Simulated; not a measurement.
# Cu4Ag4S4, r2SCAN: a self-consistent calculation at fixed positions

Program: an electronic-structure code (development build), plane waves with its own PAW datasets. The cell matches entry 9011275 of the Crystallography Open Database, at 0.963 times its volume per atom.

## Input

Lengths are in Å, energies in eV and positions fractional. Keys for the starting density, mixing and convergence are left out.

```yaml
crystal:
  lattice:
    - [2.00415531, 3.26718298, 0.0]
    - [2.00415531, -3.26718298, 0.0]
    - [0.0, 0.0, -15.73501391]
  atoms:
    - { symbol: Cu, position: [0.4328, 0.5672, 0.3757] }
    - { symbol: Cu, position: [0.4328, 0.5672, 0.8757] }
    - { symbol: Cu, position: [0.5672, 0.4328, 0.1257] }
    - { symbol: Cu, position: [0.5672, 0.4328, 0.6257] }
    - { symbol: Ag, position: [0.995, 0.005, 0.25] }
    - { symbol: Ag, position: [0.995, 0.005, 0.75] }
    - { symbol: Ag, position: [0.005, 0.995, 0.0] }
    - { symbol: Ag, position: [0.005, 0.995, 0.5] }
    - { symbol: S, position: [0.7859, 0.2141, 0.3758] }
    - { symbol: S, position: [0.7859, 0.2141, 0.8758] }
    - { symbol: S, position: [0.2141, 0.7859, 0.1258] }
    - { symbol: S, position: [0.2141, 0.7859, 0.6258] }
kpoints:
  mp_grid: { grid: [5, 5, 2], shift: [0.5, 0.5, 0.0] }
magnetization:
  spin_polarized: true
scf:
  occupations: { method: fermi_dirac }
hamiltonian:
  pseudopotentials: { kind: paw }
  xc: r2scan
basis:
  ecutwfc: 500
```

## Result

- Free energy: -60565.9570 eV per cell, -5047.1631 eV per atom (its zero depends on the PAW datasets)
- Energy extrapolated to zero smearing: -60565.9562 eV per cell
- Valence electrons: 176
- k-points at the start of the run: 18
- Spin: collinear, with every site's spin moment under 0.01 μB

Electrons near each atom are the smooth valence density's integral over a sphere (radii in Å: Cu 1.40, Ag 1.40, S 1.32). The spheres may overlap, only waves up to 11 Å⁻¹ are summed, and the values aren't ionic charges.

| Atom | Electrons |
|---|---|
| Cu 1 | 18.82 |
| Cu 2 | 18.82 |
| Cu 3 | 18.82 |
| Cu 4 | 18.82 |
| Ag 5 | 18.07 |
| Ag 6 | 18.07 |
| Ag 7 | 18.07 |
| Ag 8 | 18.07 |
| S 9 | 5.63 |
| S 10 | 5.63 |
| S 11 | 5.63 |
| S 12 | 5.63 |

Long-wave Fourier components of the smooth valence density, as the integral over the cell of the density times exp(-iG·r), in electrons:

| h k l | d, Å | Re | Im |
|---|---|---|---|
| 0 0 4 | 3.934 | -20.2 | 1.42 |
| 0 1 0 | 3.417 | 1.73 | 0.00 |
| 1 0 0 | 3.417 | 1.73 | 0.00 |
| 1 -1 0 | 3.267 | 82.8 | 0.00 |
| 0 1 2 | 3.134 | -13.4 | 1.74 |
| 0 1 -2 | 3.134 | 13.4 | 1.74 |
| 1 0 2 | 3.134 | 13.4 | -1.74 |
| 1 0 -2 | 3.134 | -13.4 | -1.74 |
| 1 -1 2 | 3.017 | -48.3 | -2.75 |
| 1 -1 -2 | 3.017 | 48.3 | -2.75 |
| 0 1 4 | 2.579 | 92.4 | -0.84 |
| 0 1 -4 | 2.579 | 92.4 | 0.84 |
| 1 0 4 | 2.579 | 92.4 | -0.84 |
| 1 0 -4 | 2.579 | 92.4 | 0.84 |

This state isn't known to be the ground state.
